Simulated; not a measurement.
# C8Ca4, r2SCAN: a self-consistent calculation at fixed positions

Program: an electronic-structure code (development build), plane waves with its own PAW datasets. The cell is strained, with displaced atoms. It was generated, and needn't be a real material.

## Input

Lengths are in Å, energies in eV and positions fractional. Keys for the starting density, mixing and convergence are left out.

```yaml
crystal:
  lattice:
    - [4.17667191, 5.89406634, 0.00800952]
    - [4.17195984, -5.90528317, 0.01323557]
    - [0.16017805, 0.23409243, -3.91293579]
  atoms:
    - { symbol: C, position: [0.30575561, 0.05977682, 0.81838588] }
    - { symbol: C, position: [0.68326875, 0.94139243, 0.19528609] }
    - { symbol: Ca, position: [0.51285049, 0.23258338, 0.28537954] }
    - { symbol: Ca, position: [0.49014092, 0.77168869, 0.72023718] }
    - { symbol: Ca, position: [0.99034328, 0.76270195, 0.20837812] }
    - { symbol: Ca, position: [0.01848808, 0.23364513, 0.76719127] }
    - { symbol: C, position: [0.1851636, 0.93943655, 0.68428311] }
    - { symbol: C, position: [0.81109437, 0.05461142, 0.28940905] }
    - { symbol: C, position: [0.75260495, 0.42574047, 0.67741464] }
    - { symbol: C, position: [0.26158004, 0.56758077, 0.32963118] }
    - { symbol: C, position: [0.75273205, 0.57081318, 0.80913517] }
    - { symbol: C, position: [0.24156254, 0.43563182, 0.1724603] }
kpoints:
  mp_grid: { grid: [3, 3, 5], shift: [0.0, 0.0, 0.5] }
magnetization:
  spin_polarized: false
scf:
  occupations: { method: fermi_dirac, width: 0.0281 }
  lower_state_search: "off"
hamiltonian:
  pseudopotentials: { kind: paw }
  xc: r2scan
basis:
  ecutwfc: 500
```

## Result

- Free energy: -9296.7126 eV per cell, -774.7261 eV per atom (its zero depends on the PAW datasets)
- Energy extrapolated to zero smearing: -9296.7126 eV per cell
- Valence electrons: 72
- k-points at the start of the run: 23
- Spin: not polarised

Electrons near each atom are the smooth valence density's integral over a sphere (radii in Å: C 1.06, Ca 1.40). The spheres may overlap, only waves up to 11 Å⁻¹ are summed, and the values aren't ionic charges.

| Atom | Electrons |
|---|---|
| C 1 | 4.55 |
| C 2 | 4.75 |
| Ca 3 | 8.41 |
| Ca 4 | 8.45 |
| Ca 5 | 8.42 |
| Ca 6 | 8.43 |
| C 7 | 4.56 |
| C 8 | 4.73 |
| C 9 | 4.50 |
| C 10 | 4.68 |
| C 11 | 4.50 |
| C 12 | 4.68 |

Long-wave Fourier components of the smooth valence density, as its integral over the cell times exp(-iG·r), in electrons:

| h k l | d, Å | Re | Im |
|---|---|---|---|
| 0 1 0 | 6.818 | 4.01 | 0.09 |
| 1 0 0 | 6.797 | 0.10 | -0.37 |
| 1 -1 0 | 5.889 | -0.26 | 0.26 |
| 1 1 0 | 4.171 | -0.60 | -0.04 |
| 0 0 1 | 3.913 | -0.21 | 0.13 |
| 1 -2 0 | 3.557 | 0.18 | 0.33 |
| 2 -1 0 | 3.548 | 6.96 | -0.94 |
| 1 0 1 | 3.493 | 4.87 | 0.38 |
| 0 2 0 | 3.409 | -9.38 | 0.17 |
| 0 1 -1 | 3.399 | 0.26 | 0.82 |
| 2 0 0 | 3.399 | 5.67 | -0.97 |
| 0 1 1 | 3.389 | 0.47 | 0.68 |
| 1 -1 1 | 3.354 | -1.42 | 0.14 |
| 1 0 -1 | 3.299 | 1.65 | -0.45 |

This state isn't known to be the ground state.
